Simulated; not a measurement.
# In2NbAg3, PBE: a self-consistent calculation at fixed positions

Program: an electronic-structure code (development build), plane waves with its own PAW datasets. The cell is a known structure type with other elements put in, then strained and with its atoms displaced. It was generated, and needn't be a real material.

## Input

Lengths are in Å, energies in eV and positions fractional. Keys for the starting density, mixing and convergence are left out.

```yaml
crystal:
  lattice:
    - [2.944496, 5.189918, -0.000457]
    - [-2.754469, 5.080206, 0.097267]
    - [-0.079391, 0.045408, 4.67392]
  atoms:
    - { symbol: In, position: [0.322162, 0.347603, 0.998282] }
    - { symbol: In, position: [0.671746, 0.670554, 0.984969] }
    - { symbol: Nb, position: [0.997108, 0.006495, 0.994429] }
    - { symbol: Ag, position: [0.489835, 0.500764, 0.50104] }
    - { symbol: Ag, position: [0.491859, 0.998038, 0.522591] }
    - { symbol: Ag, position: [0.997949, 0.476736, 0.493257] }
kpoints:
  mp_grid: { grid: [4, 4, 4], shift: [0.5, 0.5, 0.5] }
magnetization:
  spin_polarized: false
scf:
  occupations: { method: fermi_dirac }
  lower_state_search: "off"
hamiltonian:
  pseudopotentials: { kind: paw }
  xc: pbe
basis:
  ecutwfc: 420
```

## Result

- Free energy: -38516.7817 eV per cell, -6419.4636 eV per atom (its zero depends on the PAW datasets)
- Energy extrapolated to zero smearing: -38516.6924 eV per cell
- Valence electrons: 96
- k-points at the start of the run: 32
- Spin: not polarised

Electrons near each atom are the smooth valence density's integral over a sphere (radii in Å: In 1.40, Nb 1.40, Ag 1.40). The spheres may overlap, only waves up to 11 Å⁻¹ are summed, and the values aren't ionic charges.

| Atom | Electrons |
|---|---|
| In 1 | 11.47 |
| In 2 | 11.48 |
| Nb 3 | 10.83 |
| Ag 4 | 18.03 |
| Ag 5 | 18.10 |
| Ag 6 | 18.06 |

Long-wave Fourier components of the smooth valence density, as its integral over the cell times exp(-iG·r), in electrons:

| h k l | d, Å | Re | Im |
|---|---|---|---|
| 1 1 0 | 5.131 | -16.8 | -2.48 |
| 1 0 0 | 5.061 | -15.7 | -1.66 |
| 0 1 0 | 4.900 | -16.9 | -1.85 |
| 0 0 1 | 4.671 | -17.7 | 3.08 |
| 1 1 1 | 3.489 | 13.2 | 0.93 |
| 1 0 -1 | 3.469 | 14.2 | 4.16 |
| 0 1 1 | 3.450 | 11.8 | 4.23 |
| 1 1 -1 | 3.420 | 11.8 | 3.90 |
| 1 0 1 | 3.397 | 13.0 | -1.41 |
| 0 1 -1 | 3.316 | 12.9 | -0.35 |
| 2 1 0 | 2.983 | 9.14 | -2.58 |
| 1 2 0 | 2.884 | 7.95 | 0.28 |
| 1 -1 0 | 2.847 | 8.39 | 3.44 |
| 2 2 0 | 2.566 | 31.9 | 6.39 |

This state isn't known to be the ground state.
